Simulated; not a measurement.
# CsSbI6, r2SCAN: a self-consistent calculation at fixed positions

Program: an electronic-structure code (development build), plane waves with its own PAW datasets. The cell is a known structure type with other elements put in, then strained and with its atoms displaced. It was generated, and needn't be a real material.

## Input

Lengths are in Å, energies in eV and positions fractional. Keys for the starting density, mixing and convergence are left out.

```yaml
crystal:
  lattice:
    - [5.52811, 3.032981, 3.906075]
    - [-5.224269, 2.89777, 3.582046]
    - [0.034824, -5.915992, 3.731832]
  atoms:
    - { symbol: Cs, position: [0.502128, 0.500777, 0.502488] }
    - { symbol: Sb, position: [0.987748, 0.974981, 0.992973] }
    - { symbol: I, position: [0.205176, 0.285193, 0.911379] }
    - { symbol: I, position: [0.920212, 0.216387, 0.256985] }
    - { symbol: I, position: [0.274645, 0.918189, 0.205645] }
    - { symbol: I, position: [0.800759, 0.717554, 0.088537] }
    - { symbol: I, position: [0.076823, 0.790619, 0.719313] }
    - { symbol: I, position: [0.723166, 0.093838, 0.791114] }
kpoints:
  mp_grid: { grid: [3, 3, 3], shift: [0.0, 0.5, 0.0] }
magnetization:
  spin_polarized: false
scf:
  occupations: { method: fermi_dirac }
  lower_state_search: "off"
hamiltonian:
  pseudopotentials: { kind: paw }
  xc: r2scan
basis:
  ecutwfc: 500
```

## Result

- Free energy: -57352.0262 eV per cell, -7169.0033 eV per atom (its zero depends on the PAW datasets)
- Energy extrapolated to zero smearing: -57352.0253 eV per cell
- Valence electrons: 126
- k-points at the start of the run: 14
- Spin: not polarised

Electrons near each atom are the smooth valence density's integral over a sphere (radii in Å: Cs 1.40, Sb 1.40, I 1.40). The spheres may overlap, only waves up to 11 Å⁻¹ are summed, and the values aren't ionic charges.

| Atom | Electrons |
|---|---|
| Cs 1 | 6.66 |
| Sb 2 | 13.88 |
| I 3 | 15.21 |
| I 4 | 15.27 |
| I 5 | 15.22 |
| I 6 | 15.40 |
| I 7 | 15.32 |
| I 8 | 15.22 |

Long-wave Fourier components of the smooth valence density, as its integral over the cell times exp(-iG·r), in electrons:

| h k l | d, Å | Re | Im |
|---|---|---|---|
| 1 0 0 | 7.347 | 37.5 | 1.09 |
| 0 0 1 | 6.954 | 36.6 | 0.54 |
| 0 1 0 | 6.889 | 32.6 | 0.86 |
| 1 -1 0 | 5.367 | 16.9 | -2.22 |
| 1 0 -1 | 5.241 | 20.2 | 1.45 |
| 0 1 -1 | 5.128 | 16.4 | -0.57 |
| 1 0 1 | 4.879 | 20.5 | 1.17 |
| 1 1 0 | 4.741 | 17.9 | 2.80 |
| 0 1 1 | 4.689 | 18.6 | 0.12 |
| 1 -1 1 | 4.285 | 20.3 | 1.05 |
| 1 -1 -1 | 4.214 | 21.7 | -0.19 |
| 1 1 -1 | 4.130 | 24.9 | 0.33 |
| 1 1 1 | 3.735 | -51.9 | 2.60 |
| 2 0 0 | 3.673 | -14.7 | 2.13 |

This state isn't known to be the ground state.
